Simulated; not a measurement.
# NiF2C2S2, r2SCAN: a self-consistent calculation at fixed positions

Program: an electronic-structure code (development build), plane waves with its own PAW datasets. The cell is a known structure type with other elements put in, then strained and with its atoms displaced. It was generated, and needn't be a real material.

## Input

Lengths are in Å, energies in eV and positions fractional. Keys for the starting density, mixing and convergence are left out.

```yaml
crystal:
  lattice:
    - [-0.015914, 3.581397, 0.019326]
    - [5.261516, -1.813801, -0.01388]
    - [1.858768, -0.039539, -5.856829]
  atoms:
    - { symbol: Ni, position: [0.013203, 0.993128, 0.992665] }
    - { symbol: F, position: [0.838444, 0.730172, 0.821278] }
    - { symbol: F, position: [0.139093, 0.265468, 0.163041] }
    - { symbol: C, position: [0.772174, 0.533734, 0.775497] }
    - { symbol: C, position: [0.237276, 0.493627, 0.211437] }
    - { symbol: S, position: [0.61911, 0.248599, 0.754544] }
    - { symbol: S, position: [0.382915, 0.7524, 0.260514] }
kpoints:
  mp_grid: { grid: [5, 4, 3], shift: [0.5, 0.5, 0.0] }
magnetization:
  spin_polarized: true
scf:
  occupations: { method: fermi_dirac }
hamiltonian:
  pseudopotentials: { kind: paw }
  xc: r2scan
basis:
  ecutwfc: 500
```

## Result

- Free energy: -9767.6723 eV per cell, -1395.3818 eV per atom (its zero depends on the PAW datasets)
- Energy extrapolated to zero smearing: -9767.6380 eV per cell
- Valence electrons: 52
- k-points at the start of the run: 30
- Spin: collinear
- Total spin moment of the cell: about -1.9 μB

Electrons near each atom are the smooth valence density's integral over a sphere (radii in Å: Ni 1.38, F 0.96, C 1.06, S 1.32). The spheres may overlap, only waves up to 11 Å⁻¹ are summed, and the values aren't ionic charges. The spin moments are the program's own, from other spheres that don't overlap.

| Atom | Electrons | Spin moment, μB |
|---|---|---|
| Ni 1 | 17.67 | 0.72 |
| F 2 | 7.12 | -0.09 |
| F 3 | 6.89 | -0.07 |
| C 4 | 5.54 | -0.25 |
| C 5 | 4.75 | -0.36 |
| S 6 | 5.92 | -0.01 |
| S 7 | 6.04 | -0.02 |

Long-wave Fourier components of the smooth valence density, as its integral over the cell times exp(-iG·r), in electrons:

| h k l | d, Å | Re | Im |
|---|---|---|---|
| 0 0 1 | 5.855 | 23.8 | 1.07 |
| 0 1 0 | 5.006 | 8.42 | 1.13 |
| 0 1 1 | 4.546 | 10.9 | 0.33 |
| 1 -1 0 | 3.377 | 18.3 | -1.29 |
| 1 0 0 | 3.366 | 16.9 | -0.76 |
| 0 1 -1 | 3.338 | 16.9 | -0.59 |
| 1 -1 -1 | 3.079 | 2.68 | -2.59 |
| 1 0 1 | 3.042 | 1.31 | -0.97 |
| 0 1 2 | 2.946 | 9.14 | 0.97 |
| 0 0 2 | 2.928 | -1.10 | 0.76 |
| 1 0 -1 | 2.809 | 30.4 | -1.68 |
| 1 -1 1 | 2.793 | 30.0 | 0.21 |
| 0 2 1 | 2.605 | 11.4 | 1.30 |
| 0 2 0 | 2.503 | 2.94 | 0.20 |

This state isn't known to be the ground state.
